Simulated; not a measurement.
# Pt6Sb6, a composed functional: a self-consistent calculation at fixed positions

Program: an electronic-structure code (development build), plane waves with its own PAW datasets. The cell is a slab in vacuum. It was generated, and needn't be a real material.

## Input

Lengths are in Å, energies in eV and positions fractional. Keys for the starting density, mixing and convergence are left out.

```yaml
crystal:
  lattice:
    - [4.067305, 0.0, 0.0]
    - [0.053915, 5.412845, 0.0]
    - [0.0, 0.0, 26.48330845]
  atoms:
    - { symbol: Pt, position: [0.722134, 0.01308, 0.36063987] }
    - { symbol: Pt, position: [0.267262, 0.99279, 0.50439391] }
    - { symbol: Pt, position: [0.745945, 0.007562, 0.63471122] }
    - { symbol: Pt, position: [0.738704, 0.463686, 0.36274106] }
    - { symbol: Pt, position: [0.24941, 0.473024, 0.50207842] }
    - { symbol: Pt, position: [0.749543, 0.511521, 0.63288257] }
    - { symbol: Sb, position: [0.217744, 0.265661, 0.41387683] }
    - { symbol: Sb, position: [0.756325, 0.225254, 0.53665702] }
    - { symbol: Sb, position: [0.250659, 0.247288, 0.67904312] }
    - { symbol: Sb, position: [0.246965, 0.756479, 0.32095688] }
    - { symbol: Sb, position: [0.740794, 0.759442, 0.45417733] }
    - { symbol: Sb, position: [0.27199, 0.751225, 0.590227] }
kpoints:
  mp_grid: { grid: [5, 4, 1], shift: [0.5, 0.0, 0.0] }
magnetization:
  spin_polarized: false
scf:
  occupations: { method: fermi_dirac }
  lower_state_search: "off"
hamiltonian:
  pseudopotentials: { kind: paw }
  xc: { exchange: { b88: 0.49, slater: 0.51 }, correlation: lyp }
efield:
  axis: 3
  dipole_correction: true
basis:
  ecutwfc: 420
```

## Result

- Free energy: -112353.4924 eV per cell, -9362.7910 eV per atom (its zero depends on the PAW datasets)
- Energy extrapolated to zero smearing: -112353.3854 eV per cell
- Valence electrons: 198
- k-points at the start of the run: 11
- Spin: not polarised

Electrons near each atom are the smooth valence density's integral over a sphere (radii in Å: Pt 1.40, Sb 1.40). The spheres may overlap, only waves up to 11 Å⁻¹ are summed, and the values aren't ionic charges.

| Atom | Electrons |
|---|---|
| Pt 1 | 17.15 |
| Pt 2 | 17.42 |
| Pt 3 | 17.13 |
| Pt 4 | 17.16 |
| Pt 5 | 17.31 |
| Pt 6 | 17.10 |
| Sb 7 | 13.27 |
| Sb 8 | 13.40 |
| Sb 9 | 13.10 |
| Sb 10 | 13.09 |
| Sb 11 | 13.16 |
| Sb 12 | 13.30 |

Long-wave Fourier components of the smooth valence density, as its integral over the cell times exp(-iG·r), in electrons:

| h k l | d, Å | Re | Im |
|---|---|---|---|
| 0 0 1 | 26.483 | -149 | -0.44 |
| 0 0 2 | 13.242 | 45.0 | -0.59 |
| 0 0 3 | 8.828 | 32.8 | 2.68 |
| 0 0 4 | 6.621 | -37.7 | -3.79 |
| 0 1 0 | 5.413 | 2.80 | -6.04 |
| 0 1 1 | 5.303 | 9.54 | 5.41 |
| 0 1 -1 | 5.303 | -13.6 | 4.22 |
| 0 0 5 | 5.297 | -7.72 | 2.46 |
| 0 1 2 | 5.010 | -3.46 | -3.69 |
| 0 1 -2 | 5.010 | 4.85 | -0.72 |
| 0 1 3 | 4.614 | -15.1 | 2.92 |
| 0 1 -3 | 4.614 | 14.1 | -2.02 |
| 0 0 6 | 4.414 | 49.0 | 0.31 |
| 0 1 4 | 4.191 | 20.7 | -4.03 |

This state isn't known to be the ground state.
